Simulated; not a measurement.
# Nb2O6Sr2, LDA +U: a self-consistent calculation at fixed positions

Program: an electronic-structure code (development build), plane waves with its own PAW datasets. The cell is a known structure type with other elements put in, at an estimated volume. It was generated, and needn't be a real material.

## Input

Lengths are in Å, energies in eV and positions fractional. Keys for the starting density, mixing and convergence are left out.

```yaml
crystal:
  lattice:
    - [0.0, 4.09334402, 4.09334402]
    - [4.09334402, 0.0, 4.09334402]
    - [4.09334402, 4.09334402, 0.0]
  atoms:
    - { symbol: Nb, position: [0.0, 0.0, 0.0], spin: 1.0 }
    - { symbol: Nb, position: [0.5, 0.5, 0.5], spin: -1.0 }
    - { symbol: O, position: [0.75, 0.25, 0.25] }
    - { symbol: O, position: [0.25, 0.75, 0.75] }
    - { symbol: O, position: [0.25, 0.75, 0.25] }
    - { symbol: O, position: [0.75, 0.25, 0.75] }
    - { symbol: O, position: [0.25, 0.25, 0.75] }
    - { symbol: O, position: [0.75, 0.75, 0.25] }
    - { symbol: Sr, position: [0.25, 0.25, 0.25] }
    - { symbol: Sr, position: [0.75, 0.75, 0.75] }
kpoints:
  mp_grid: { grid: [4, 4, 4], shift: [0.0, 0.0, 0.0] }
magnetization:
  spin_polarized: true
scf:
  occupations: { method: fermi_dirac }
hamiltonian:
  pseudopotentials: { kind: paw }
  xc: lda
  hubbard:
    projectors: all-electron-ortho-atomic
    sites: [{ species: Nb, l: d, u_eff: 3.35 }]
basis:
  ecutwfc: 420
```

## Result

- Free energy: -19112.0599 eV per cell, -1911.2060 eV per atom (its zero depends on the PAW datasets)
- Energy extrapolated to zero smearing: -19112.0278 eV per cell
- Valence electrons: 82
- k-points at the start of the run: 8
- Spin: collinear
- Total spin moment of the cell: about -1.5 μB

Electrons near each atom are the smooth valence density's integral over a sphere (radii in Å: Nb 1.40, O 0.95, Sr 1.40). The spheres may overlap, only waves up to 11 Å⁻¹ are summed, and the values aren't ionic charges. The spin moments are the program's own, from other spheres that don't overlap.

| Atom | Electrons | Spin moment, μB |
|---|---|---|
| Nb 1 | 11.83 | -0.39 |
| Nb 2 | 11.83 | -0.39 |
| O 3 | 5.71 | 0.02 |
| O 4 | 5.71 | 0.02 |
| O 5 | 5.71 | 0.02 |
| O 6 | 5.71 | 0.02 |
| O 7 | 5.71 | 0.02 |
| O 8 | 5.71 | 0.02 |
| Sr 9 | 7.98 | -0.01 |
| Sr 10 | 7.98 | -0.01 |

Long-wave Fourier components of the smooth valence density, as its integral over the cell times exp(-iG·r), in electrons:

| h k l | d, Å | Re | Im |
|---|---|---|---|
| 0 1 1 | 4.093 | 15.4 | 0.00 |
| 1 0 1 | 4.093 | 15.4 | 0.00 |
| 1 1 0 | 4.093 | 15.4 | 0.00 |
| 0 1 -1 | 2.894 | 12.9 | 0.00 |
| 1 0 -1 | 2.894 | 12.9 | 0.00 |
| 1 1 2 | 2.894 | 12.9 | 0.00 |
| 1 2 1 | 2.894 | 12.9 | 0.00 |
| 1 -1 0 | 2.894 | 12.9 | 0.00 |
| 2 1 1 | 2.894 | 12.9 | 0.00 |
| 0 0 2 | 2.363 | -18.8 | 0.00 |
| 0 2 0 | 2.363 | -18.8 | 0.00 |
| 2 0 0 | 2.363 | -18.8 | 0.00 |
| 2 2 2 | 2.363 | -18.8 | 0.00 |
| 0 2 2 | 2.047 | 31.3 | 0.00 |

This state isn't known to be the ground state.
